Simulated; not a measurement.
# SnCo2Nb, r2SCAN: a self-consistent calculation at fixed positions

Program: an electronic-structure code (development build), plane waves with its own PAW datasets. The cell is strained, with displaced atoms. It was generated, and needn't be a real material.

## Input

Lengths are in Å, energies in eV and positions fractional. Keys for the starting density, mixing and convergence are left out.

```yaml
crystal:
  lattice:
    - [-0.066999, 3.095917, 2.985033]
    - [3.130465, -0.011108, 2.929142]
    - [3.077548, 2.98711, 0.041809]
  atoms:
    - { symbol: Sn, position: [0.493503, 0.508785, 0.516685] }
    - { symbol: Co, position: [0.281867, 0.268117, 0.228998] }
    - { symbol: Co, position: [0.733546, 0.72155, 0.788596] }
    - { symbol: Nb, position: [0.978499, 0.006608, 0.038666] }
kpoints:
  mp_grid: { grid: [5, 5, 5], shift: [0.0, 0.0, 0.0] }
magnetization:
  spin_polarized: false
scf:
  occupations: { method: fermi_dirac, width: 0.06 }
  lower_state_search: "off"
hamiltonian:
  pseudopotentials: { kind: paw }
  xc: r2scan
basis:
  ecutwfc: 500
```

## Result

- Free energy: -20865.0493 eV per cell, -5216.2623 eV per atom (its zero depends on the PAW datasets)
- Energy extrapolated to zero smearing: -20865.0267 eV per cell
- Valence electrons: 61
- k-points at the start of the run: 63
- Spin: not polarised

Electrons near each atom are the smooth valence density's integral over a sphere (radii in Å: Sn 1.40, Co 1.39, Nb 1.40). The spheres may overlap, only waves up to 11 Å⁻¹ are summed, and the values aren't ionic charges.

| Atom | Electrons |
|---|---|
| Sn 1 | 12.69 |
| Co 2 | 17.13 |
| Co 3 | 17.12 |
| Nb 4 | 11.50 |

Long-wave Fourier components of the smooth valence density, as its integral over the cell times exp(-iG·r), in electrons:

| h k l | d, Å | Re | Im |
|---|---|---|---|
| 1 0 0 | 3.595 | -5.56 | 0.92 |
| 0 1 0 | 3.505 | -5.32 | 0.05 |
| 1 1 1 | 3.496 | 1.68 | -0.30 |
| 0 0 1 | 3.429 | 3.54 | -1.21 |
| 0 1 1 | 3.136 | -10.7 | -2.81 |
| 1 0 1 | 3.044 | -10.3 | 1.37 |
| 1 1 0 | 2.935 | -9.42 | 0.90 |
| 1 -1 0 | 2.228 | 31.2 | -0.35 |
| 2 1 1 | 2.148 | 29.4 | -2.86 |
| 1 0 -1 | 2.147 | 28.7 | 2.48 |
| 1 1 2 | 2.143 | 29.5 | -5.40 |
| 1 2 1 | 2.139 | 29.3 | -2.52 |
| 0 1 -1 | 2.079 | 28.0 | 2.69 |
| 1 -1 -1 | 1.902 | 1.73 | 0.29 |

This state isn't known to be the ground state.
